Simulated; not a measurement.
# NaLi5Sn4, r2SCAN: a self-consistent calculation at fixed positions

Program: an electronic-structure code (development build), plane waves with its own PAW datasets. The cell is strained, with displaced atoms. It was generated, and needn't be a real material.

## Input

Lengths are in Å, energies in eV and positions fractional. Keys for the starting density, mixing and convergence are left out.

```yaml
crystal:
  lattice:
    - [4.831882, 0.025437, -0.003851]
    - [-2.393912, 4.175517, 0.010603]
    - [-2.417242, 1.405853, 10.902897]
  atoms:
    - { symbol: Na, position: [0.458505, 0.522153, 0.491036] }
    - { symbol: Li, position: [0.621624, 0.451803, 0.769178] }
    - { symbol: Li, position: [0.912027, 0.107127, 0.812398] }
    - { symbol: Sn, position: [0.774568, 0.247111, 0.299705] }
    - { symbol: Sn, position: [0.730163, 0.375407, 0.05147] }
    - { symbol: Li, position: [0.823153, 0.127161, 0.563911] }
    - { symbol: Sn, position: [0.238943, 0.781178, 0.662507] }
    - { symbol: Li, position: [0.087717, 0.948411, 0.191501] }
    - { symbol: Sn, position: [0.302773, 0.734919, 0.938044] }
    - { symbol: Li, position: [0.141782, 0.864654, 0.409124] }
kpoints:
  mp_grid: { grid: [4, 4, 2], shift: [0.0, 0.5, 0.5] }
magnetization:
  spin_polarized: false
scf:
  occupations: { method: gaussian, width: 0.0611 }
  lower_state_search: "off"
hamiltonian:
  pseudopotentials: { kind: paw }
  xc: r2scan
basis:
  ecutwfc: 500
```

## Result

- Free energy: -26670.8640 eV per cell, -2667.0864 eV per atom (its zero depends on the PAW datasets)
- Energy extrapolated to zero smearing: -26670.8613 eV per cell
- Valence electrons: 80
- k-points at the start of the run: 16
- Spin: not polarised

Electrons near each atom are the smooth valence density's integral over a sphere (radii in Å: Na 1.40, Li 1.40, Sn 1.40). The spheres may overlap, only waves up to 11 Å⁻¹ are summed, and the values aren't ionic charges.

| Atom | Electrons |
|---|---|
| Na 1 | 8.31 |
| Li 2 | 2.58 |
| Li 3 | 2.53 |
| Sn 4 | 12.30 |
| Sn 5 | 12.26 |
| Li 6 | 2.64 |
| Sn 7 | 12.32 |
| Li 8 | 2.53 |
| Sn 9 | 12.21 |
| Li 10 | 2.68 |

Long-wave Fourier components of the smooth valence density, as its integral over the cell times exp(-iG·r), in electrons:

| h k l | d, Å | Re | Im |
|---|---|---|---|
| 0 0 1 | 10.898 | 2.60 | 1.34 |
| 0 0 2 | 5.449 | 7.30 | -0.43 |
| 1 0 0 | 4.170 | -5.07 | 0.18 |
| 0 1 0 | 4.152 | -8.83 | 2.65 |
| 1 -1 -1 | 4.135 | -7.65 | -5.42 |
| 1 0 -1 | 4.071 | -18.7 | 7.89 |
| 0 1 1 | 4.061 | -23.2 | 0.47 |
| 1 -1 0 | 4.034 | -26.3 | -3.41 |
| 1 0 1 | 3.740 | 19.9 | 1.38 |
| 0 1 -1 | 3.721 | 16.4 | -2.03 |
| 1 -1 -2 | 3.717 | 14.2 | 0.45 |
| 0 0 3 | 3.633 | 14.7 | 4.33 |
| 1 0 -2 | 3.535 | -10.4 | -2.95 |
| 0 1 2 | 3.533 | -10.8 | 6.91 |

This state isn't known to be the ground state.
